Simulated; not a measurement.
# C2PtRb2, PBE: a self-consistent calculation at fixed positions

Program: an electronic-structure code (development build), plane waves with its own PAW datasets. The cell is strained, with displaced atoms. It was generated, and needn't be a real material.

## Input

Lengths are in Å, energies in eV and positions fractional. Keys for the starting density, mixing and convergence are left out.

```yaml
crystal:
  lattice:
    - [5.398888, 0.014508, 0.023397]
    - [-2.68688, 4.712874, -0.029616]
    - [0.022768, -0.020133, 5.284876]
  atoms:
    - { symbol: C, position: [0.990447, 0.996435, 0.383722] }
    - { symbol: C, position: [0.998781, 0.001146, 0.611653] }
    - { symbol: Pt, position: [0.993029, 0.996074, 0.9979] }
    - { symbol: Rb, position: [0.337624, 0.671292, 0.269262] }
    - { symbol: Rb, position: [0.668851, 0.332845, 0.726346] }
kpoints:
  mp_grid: { grid: [4, 4, 4], shift: [0.5, 0.0, 0.0] }
magnetization:
  spin_polarized: false
scf:
  occupations: { method: fermi_dirac }
  lower_state_search: "off"
hamiltonian:
  pseudopotentials: { kind: paw }
  xc: pbe
basis:
  ecutwfc: 420
```

## Result

- Free energy: -19559.7184 eV per cell, -3911.9437 eV per atom (its zero depends on the PAW datasets)
- Energy extrapolated to zero smearing: -19559.7182 eV per cell
- Valence electrons: 44
- k-points at the start of the run: 32
- Spin: not polarised

Electrons near each atom are the smooth valence density's integral over a sphere (radii in Å: C 1.06, Pt 1.40, Rb 1.40). The spheres may overlap, only waves up to 11 Å⁻¹ are summed, and the values aren't ionic charges.

| Atom | Electrons |
|---|---|
| C 1 | 4.43 |
| C 2 | 4.43 |
| Pt 3 | 17.16 |
| Rb 4 | 7.47 |
| Rb 5 | 7.47 |

Long-wave Fourier components of the smooth valence density, as its integral over the cell times exp(-iG·r), in electrons:

| h k l | d, Å | Re | Im |
|---|---|---|---|
| 0 0 1 | 5.285 | 8.35 | 0.10 |
| 0 1 0 | 4.720 | 15.2 | 0.49 |
| 1 0 0 | 4.697 | 14.9 | 1.00 |
| 1 -1 0 | 4.676 | 14.9 | 0.50 |
| 0 1 -1 | 3.534 | 0.15 | 0.39 |
| 1 -1 1 | 3.522 | 17.6 | 0.30 |
| 1 0 1 | 3.517 | 0.43 | 0.56 |
| 0 1 1 | 3.507 | 17.6 | 0.39 |
| 1 0 -1 | 3.504 | 17.4 | -0.01 |
| 1 -1 -1 | 3.482 | 0.35 | 0.19 |
| 1 1 0 | 2.725 | 21.1 | 0.60 |
| 1 -2 0 | 2.712 | 21.0 | 0.06 |
| 2 -1 0 | 2.699 | 20.9 | 0.66 |
| 0 0 2 | 2.642 | 3.56 | 0.09 |

This state isn't known to be the ground state.
